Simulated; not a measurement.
# C4Ge2B4Si, PBE with spin-orbit coupling: a self-consistent calculation at fixed positions

Program: an electronic-structure code (development build), plane waves with its own PAW datasets. The cell is a crystal's, with a point defect. It was generated, and needn't be a real material.

## Input

Lengths are in Å, energies in eV and positions fractional. Keys for the starting density, mixing and convergence are left out.

```yaml
crystal:
  lattice:
    - [5.182654, 0.032057, 0.06414]
    - [0.032057, 5.244237, -0.041198]
    - [0.04547, -0.029206, 3.639123]
  atoms:
    - { symbol: C, position: [0.15903, 0.644737, 0.514567] }
    - { symbol: C, position: [0.328363, 0.166715, 0.567832] }
    - { symbol: C, position: [0.836723, 0.334507, 0.515594] }
    - { symbol: C, position: [0.650662, 0.834747, 0.51501] }
    - { symbol: Ge, position: [0.008534, 0.025816, 0.021487] }
    - { symbol: Ge, position: [0.500077, 0.466257, 0.973378] }
    - { symbol: B, position: [0.379832, 0.864719, 0.481619] }
    - { symbol: B, position: [0.157242, 0.311544, 0.48502] }
    - { symbol: B, position: [0.657911, 0.082223, 0.466278] }
    - { symbol: B, position: [0.867706, 0.663293, 0.510907] }
    - { symbol: Si, position: [0.600101, 0.975314, 0.98401] }
kpoints:
  mp_grid: { grid: [4, 4, 5], shift: [0.5, 0.5, 0.5] }
magnetization:
  noncollinear: true
  spin_orbit: true
scf:
  occupations: { method: fermi_dirac }
hamiltonian:
  pseudopotentials: { kind: paw_fr }
  xc: pbe
total_charge: 2
basis:
  ecutwfc: 420
```

## Result

- Free energy: -10860.6937 eV per cell, -987.3358 eV per atom (its zero depends on the PAW datasets)
- Energy extrapolated to zero smearing: -10860.6559 eV per cell
- Valence electrons: 58
- k-points at the start of the run: 40
- Spin: spinor wavefunctions, with every site's spin moment under 0.01 μB

Electrons near each atom are the smooth valence density's integral over a sphere (radii in Å: C 1.06, Ge 1.40, B 1.15, Si 1.40). The spheres may overlap, only waves up to 11 Å⁻¹ are summed, and the values aren't ionic charges.

| Atom | Electrons |
|---|---|
| C 1 | 3.94 |
| C 2 | 4.50 |
| C 3 | 3.84 |
| C 4 | 5.09 |
| Ge 5 | 12.79 |
| Ge 6 | 12.48 |
| B 7 | 3.99 |
| B 8 | 4.11 |
| B 9 | 4.46 |
| B 10 | 3.74 |
| Si 11 | 4.55 |

Long-wave Fourier components of the smooth valence density, as its integral over the cell times exp(-iG·r), in electrons:

| h k l | d, Å | Re | Im |
|---|---|---|---|
| 0 1 0 | 5.243 | 3.75 | -3.90 |
| 1 0 0 | 5.181 | -2.19 | 0.81 |
| 1 1 0 | 3.709 | 12.3 | 0.65 |
| 1 -1 0 | 3.663 | 14.9 | 1.38 |
| 0 0 1 | 3.638 | 4.60 | 1.81 |
| 1 0 1 | 3.013 | -0.20 | -2.98 |
| 0 1 -1 | 3.012 | 0.04 | -0.92 |
| 0 1 1 | 2.967 | 1.09 | -6.33 |
| 1 0 -1 | 2.943 | -1.15 | 3.01 |
| 0 2 0 | 2.622 | 12.6 | 0.74 |
| 1 -1 1 | 2.619 | 21.0 | -0.76 |
| 1 1 1 | 2.606 | 20.6 | -0.24 |
| 2 0 0 | 2.591 | 13.1 | -1.85 |
| 1 1 -1 | 2.589 | 21.4 | 1.10 |

This state isn't known to be the ground state.
